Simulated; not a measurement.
# Al4Lu2Ge4, r2SCAN: a self-consistent calculation at fixed positions

Program: an electronic-structure code (development build), plane waves with its own PAW datasets. The cell is strained, with displaced atoms. It was generated, and needn't be a real material.

## Input

Lengths are in Å, energies in eV and positions fractional. Keys for the starting density, mixing and convergence are left out.

```yaml
crystal:
  lattice:
    - [6.290433, 3.623607, 0.013513]
    - [-2.095463, 3.621272, -0.004324]
    - [4.20713, 0.001416, 6.668147]
  atoms:
    - { symbol: Al, position: [0.341045, 0.359419, 0.64432] }
    - { symbol: Al, position: [0.854088, 0.800453, 0.62004] }
    - { symbol: Al, position: [0.133281, 0.114732, 0.368209] }
    - { symbol: Al, position: [0.646339, 0.668714, 0.374297] }
    - { symbol: Lu, position: [0.033931, 0.984225, 0.974847] }
    - { symbol: Lu, position: [0.486438, 0.499665, 0.029704] }
    - { symbol: Ge, position: [0.012388, 0.661573, 0.273021] }
    - { symbol: Ge, position: [0.550246, 0.061818, 0.233152] }
    - { symbol: Ge, position: [0.472366, 0.930551, 0.750848] }
    - { symbol: Ge, position: [0.921075, 0.435157, 0.764627] }
kpoints:
  mp_grid: { grid: [3, 5, 3], shift: [0.5, 0.5, 0.0] }
magnetization:
  spin_polarized: false
scf:
  occupations: { method: fermi_dirac }
  lower_state_search: "off"
hamiltonian:
  pseudopotentials: { kind: paw }
  xc: r2scan
basis:
  ecutwfc: 500
```

## Result

- Free energy: -48862.7389 eV per cell, -4886.2739 eV per atom (its zero depends on the PAW datasets)
- Energy extrapolated to zero smearing: -48862.6812 eV per cell
- Valence electrons: 118
- k-points at the start of the run: 23
- Spin: not polarised

Electrons near each atom are the smooth valence density's integral over a sphere (radii in Å: Al 1.40, Lu 1.40, Ge 1.40). The spheres may overlap, only waves up to 11 Å⁻¹ are summed, and the values aren't ionic charges.

| Atom | Electrons |
|---|---|
| Al 1 | 2.05 |
| Al 2 | 2.35 |
| Al 3 | 2.24 |
| Al 4 | 2.18 |
| Lu 5 | 22.83 |
| Lu 6 | 22.90 |
| Ge 7 | 13.53 |
| Ge 8 | 13.22 |
| Ge 9 | 13.31 |
| Ge 10 | 13.28 |

Long-wave Fourier components of the smooth valence density, as its integral over the cell times exp(-iG·r), in electrons:

| h k l | d, Å | Re | Im |
|---|---|---|---|
| 0 0 1 | 6.659 | 39.7 | -0.43 |
| 1 0 1 | 6.384 | -2.98 | -0.19 |
| 1 0 0 | 6.364 | -0.88 | 0.14 |
| 0 1 -1 | 3.994 | -3.66 | -2.39 |
| 0 1 0 | 3.989 | 4.18 | 8.02 |
| 1 0 2 | 3.794 | 1.78 | 9.03 |
| 1 0 -1 | 3.781 | -2.02 | -9.65 |
| 2 0 1 | 3.630 | 14.6 | -8.30 |
| 1 -1 1 | 3.628 | 22.7 | -7.79 |
| 1 1 0 | 3.622 | 7.86 | 1.30 |
| 0 0 2 | 3.330 | -6.58 | 1.84 |
| 2 0 2 | 3.192 | 2.59 | -7.60 |
| 1 -1 2 | 3.191 | 71.9 | 0.24 |
| 2 0 0 | 3.182 | 66.0 | -0.06 |

This state isn't known to be the ground state.
